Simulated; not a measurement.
# Ba4Bi4Zn2, r2SCAN: a self-consistent calculation at fixed positions

Program: an electronic-structure code (development build), plane waves with its own PAW datasets. The cell is strained, with displaced atoms. It was generated, and needn't be a real material.

## Input

Lengths are in Å, energies in eV and positions fractional. Keys for the starting density, mixing and convergence are left out.

```yaml
crystal:
  lattice:
    - [-0.021566, -0.109079, 6.959742]
    - [7.043437, -3.560613, 3.514091]
    - [7.119378, 3.667609, -3.557669]
  atoms:
    - { symbol: Ba, position: [0.274868, 0.112361, 0.659244] }
    - { symbol: Ba, position: [0.69386, 0.904081, 0.358186] }
    - { symbol: Ba, position: [0.180608, 0.692612, 0.047073] }
    - { symbol: Ba, position: [0.76532, 0.374749, 0.92281] }
    - { symbol: Bi, position: [0.291218, 0.809597, 0.429942] }
    - { symbol: Bi, position: [0.743563, 0.167746, 0.583277] }
    - { symbol: Bi, position: [0.205603, 0.426845, 0.828191] }
    - { symbol: Bi, position: [0.778793, 0.590866, 0.161702] }
    - { symbol: Zn, position: [0.20981, 0.515186, 0.511714] }
    - { symbol: Zn, position: [0.760673, 0.474063, 0.515196] }
kpoints:
  mp_grid: { grid: [4, 3, 3], shift: [0.0, 0.0, 0.5] }
magnetization:
  spin_polarized: false
scf:
  occupations: { method: gaussian, width: 0.1113 }
  lower_state_search: "off"
hamiltonian:
  pseudopotentials: { kind: paw }
  xc: r2scan
basis:
  ecutwfc: 500
```

## Result

- Free energy: -80161.1849 eV per cell, -8016.1185 eV per atom (its zero depends on the PAW datasets)
- Energy extrapolated to zero smearing: -80161.1840 eV per cell
- Valence electrons: 124
- k-points at the start of the run: 19
- Spin: not polarised

Electrons near each atom are the smooth valence density's integral over a sphere (radii in Å: Ba 1.40, Bi 1.40, Zn 1.40). The spheres may overlap, only waves up to 11 Å⁻¹ are summed, and the values aren't ionic charges.

| Atom | Electrons |
|---|---|
| Ba 1 | 7.42 |
| Ba 2 | 7.39 |
| Ba 3 | 7.37 |
| Ba 4 | 7.38 |
| Bi 5 | 13.02 |
| Bi 6 | 13.06 |
| Bi 7 | 13.07 |
| Bi 8 | 13.03 |
| Zn 9 | 11.27 |
| Zn 10 | 11.30 |

Long-wave Fourier components of the smooth valence density, as its integral over the cell times exp(-iG·r), in electrons:

| h k l | d, Å | Re | Im |
|---|---|---|---|
| 0 1 1 | 7.081 | 20.5 | -0.75 |
| 0 0 1 | 6.397 | -26.8 | 5.01 |
| 0 1 0 | 6.320 | -29.0 | 2.39 |
| 1 0 -1 | 6.259 | -7.15 | -2.67 |
| 1 1 0 | 6.230 | 1.44 | -1.77 |
| 1 1 -1 | 5.054 | 0.04 | -0.88 |
| 1 0 0 | 4.899 | 5.24 | 1.21 |
| 1 0 -2 | 4.143 | -16.9 | 3.55 |
| 1 2 0 | 4.085 | 15.5 | 1.72 |
| 1 1 1 | 4.040 | -20.6 | 1.60 |
| 1 -1 -1 | 4.017 | 25.5 | -5.61 |
| 0 1 2 | 3.961 | -17.4 | 4.15 |
| 1 -1 -2 | 3.917 | -8.29 | 1.22 |
| 0 2 1 | 3.907 | -10.3 | 4.34 |

This state isn't known to be the ground state.
